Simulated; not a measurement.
# Te6Rb2Hf2Ag2, PBE: a self-consistent calculation at fixed positions

Program: an electronic-structure code (development build), plane waves with its own PAW datasets. The cell is strained, with displaced atoms. It was generated, and needn't be a real material.

## Input

Lengths are in Å, energies in eV and positions fractional. Keys for the starting density, mixing and convergence are left out.

```yaml
crystal:
  lattice:
    - [8.954818, 0.083771, 0.028488]
    - [0.039261, 4.212452, 0.005441]
    - [-3.929706, -0.024008, 10.240468]
  atoms:
    - { symbol: Te, position: [0.117564, 0.790385, 0.88611] }
    - { symbol: Te, position: [0.907616, 0.238627, 0.138334] }
    - { symbol: Rb, position: [0.736206, 0.275991, 0.715016] }
    - { symbol: Rb, position: [0.248019, 0.742921, 0.274996] }
    - { symbol: Te, position: [0.45095, 0.266119, 0.129709] }
    - { symbol: Te, position: [0.539479, 0.731744, 0.864878] }
    - { symbol: Hf, position: [0.706161, 0.743792, 0.159202] }
    - { symbol: Hf, position: [0.326067, 0.208791, 0.842235] }
    - { symbol: Te, position: [0.737365, 0.751707, 0.421662] }
    - { symbol: Te, position: [0.25333, 0.259294, 0.572932] }
    - { symbol: Ag, position: [0.050202, 0.758778, 0.589214] }
    - { symbol: Ag, position: [0.924057, 0.247301, 0.384896] }
kpoints:
  mp_grid: { grid: [2, 4, 2], shift: [0.0, 0.5, 0.5] }
magnetization:
  spin_polarized: false
scf:
  occupations: { method: fermi_dirac }
  lower_state_search: "off"
hamiltonian:
  pseudopotentials: { kind: paw }
  xc: pbe
basis:
  ecutwfc: 420
```

## Result

- Free energy: -95046.8362 eV per cell, -7920.5697 eV per atom (its zero depends on the PAW datasets)
- Energy extrapolated to zero smearing: -95046.8313 eV per cell
- Valence electrons: 204
- k-points at the start of the run: 8
- Spin: not polarised

Electrons near each atom are the smooth valence density's integral over a sphere (radii in Å: Te 1.40, Rb 1.40, Hf 1.40, Ag 1.40). The spheres may overlap, only waves up to 11 Å⁻¹ are summed, and the values aren't ionic charges.

| Atom | Electrons |
|---|---|
| Te 1 | 14.16 |
| Te 2 | 14.26 |
| Rb 3 | 7.46 |
| Rb 4 | 7.47 |
| Te 5 | 14.20 |
| Te 6 | 14.31 |
| Hf 7 | 23.81 |
| Hf 8 | 23.90 |
| Te 9 | 14.22 |
| Te 10 | 14.20 |
| Ag 11 | 18.05 |
| Ag 12 | 18.13 |

Long-wave Fourier components of the smooth valence density, as its integral over the cell times exp(-iG·r), in electrons:

| h k l | d, Å | Re | Im |
|---|---|---|---|
| 0 0 1 | 10.253 | 9.55 | -4.33 |
| 1 0 0 | 8.370 | 7.92 | 1.63 |
| 1 0 -1 | 8.030 | -88.2 | 4.49 |
| 1 0 1 | 5.584 | 13.1 | -11.1 |
| 1 0 -2 | 5.288 | -0.75 | -0.21 |
| 0 0 2 | 5.126 | -8.69 | 1.40 |
| 2 0 -1 | 4.470 | -7.19 | -1.72 |
| 0 1 0 | 4.212 | 5.12 | 0.37 |
| 2 0 0 | 4.185 | -17.3 | 7.22 |
| 2 0 -2 | 4.015 | 21.3 | -7.42 |
| 0 1 1 | 3.899 | 6.87 | 5.35 |
| 0 1 -1 | 3.893 | -0.32 | -5.41 |
| 1 0 2 | 3.810 | 30.5 | -9.25 |
| 1 1 0 | 3.790 | -25.2 | -3.98 |

This state isn't known to be the ground state.
